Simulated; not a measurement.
# Ge4N4O2, PBE with spin-orbit coupling: a self-consistent calculation at fixed positions

Program: an electronic-structure code (development build), plane waves with its own PAW datasets. The cell is strained, with displaced atoms. It was generated, and needn't be a real material.

## Input

Lengths are in Å, energies in eV and positions fractional. Keys for the starting density, mixing and convergence are left out.

```yaml
crystal:
  lattice:
    - [4.619215, 2.837392, -0.001353]
    - [4.621665, -2.841376, -0.004654]
    - [0.003295, -0.002943, -5.062693]
  atoms:
    - { symbol: Ge, position: [0.314993, 0.000311, 0.560606] }
    - { symbol: Ge, position: [0.677799, 0.988632, 0.090088] }
    - { symbol: Ge, position: [0.972461, 0.703632, 0.61356] }
    - { symbol: Ge, position: [0.03904, 0.282114, 0.112936] }
    - { symbol: "N", position: [0.344807, 0.049121, 0.246414] }
    - { symbol: "N", position: [0.672405, 0.952074, 0.755186] }
    - { symbol: "N", position: [0.942237, 0.648892, 0.229298] }
    - { symbol: "N", position: [0.071515, 0.347321, 0.775194] }
    - { symbol: O, position: [0.289668, 0.702319, 0.781644] }
    - { symbol: O, position: [0.70751, 0.300506, 0.268584] }
kpoints:
  mp_grid: { grid: [4, 4, 4], shift: [0.0, 0.5, 0.5] }
magnetization:
  noncollinear: true
  spin_orbit: true
scf:
  occupations: { method: fermi_dirac, width: 0.0345 }
hamiltonian:
  pseudopotentials: { kind: paw_fr }
  xc: pbe
basis:
  ecutwfc: 420
```

## Result

- Free energy: -19846.6782 eV per cell, -1984.6678 eV per atom (its zero depends on the PAW datasets)
- Energy extrapolated to zero smearing: -19846.6782 eV per cell
- Valence electrons: 88
- k-points at the start of the run: 32
- Spin: spinor wavefunctions, with every site's spin moment under 0.01 μB

Electrons near each atom are the smooth valence density's integral over a sphere (radii in Å: Ge 1.40, N 1.02, O 0.95). The spheres may overlap, only waves up to 11 Å⁻¹ are summed, and the values aren't ionic charges.

| Atom | Electrons |
|---|---|
| Ge 1 | 13.89 |
| Ge 2 | 14.19 |
| Ge 3 | 13.97 |
| Ge 4 | 14.45 |
| N 5 | 5.46 |
| N 6 | 5.23 |
| N 7 | 4.94 |
| N 8 | 5.00 |
| O 9 | 5.54 |
| O 10 | 5.56 |

Long-wave Fourier components of the smooth valence density, as the integral over the cell of the density times exp(-iG·r), in electrons:

| h k l | d, Å | Re | Im |
|---|---|---|---|
| 0 0 1 | 5.063 | 1.03 | -1.90 |
| 0 1 0 | 4.840 | 17.3 | 0.47 |
| 1 0 0 | 4.836 | 13.7 | -1.11 |
| 1 1 0 | 4.620 | -23.5 | -0.04 |
| 0 1 1 | 3.501 | -18.5 | -15.0 |
| 1 0 -1 | 3.498 | -10.5 | 10.3 |
| 1 0 1 | 3.497 | 12.0 | 13.0 |
| 0 1 -1 | 3.496 | 16.9 | -10.9 |
| 1 1 1 | 3.415 | -6.51 | 3.52 |
| 1 1 -1 | 3.411 | 4.22 | 1.06 |
| 1 -1 0 | 2.839 | -18.0 | 0.12 |
| 1 2 0 | 2.709 | -30.7 | -1.18 |
| 2 1 0 | 2.707 | -31.4 | 0.04 |
| 0 0 2 | 2.531 | -6.89 | -28.3 |

This state isn't known to be the ground state.
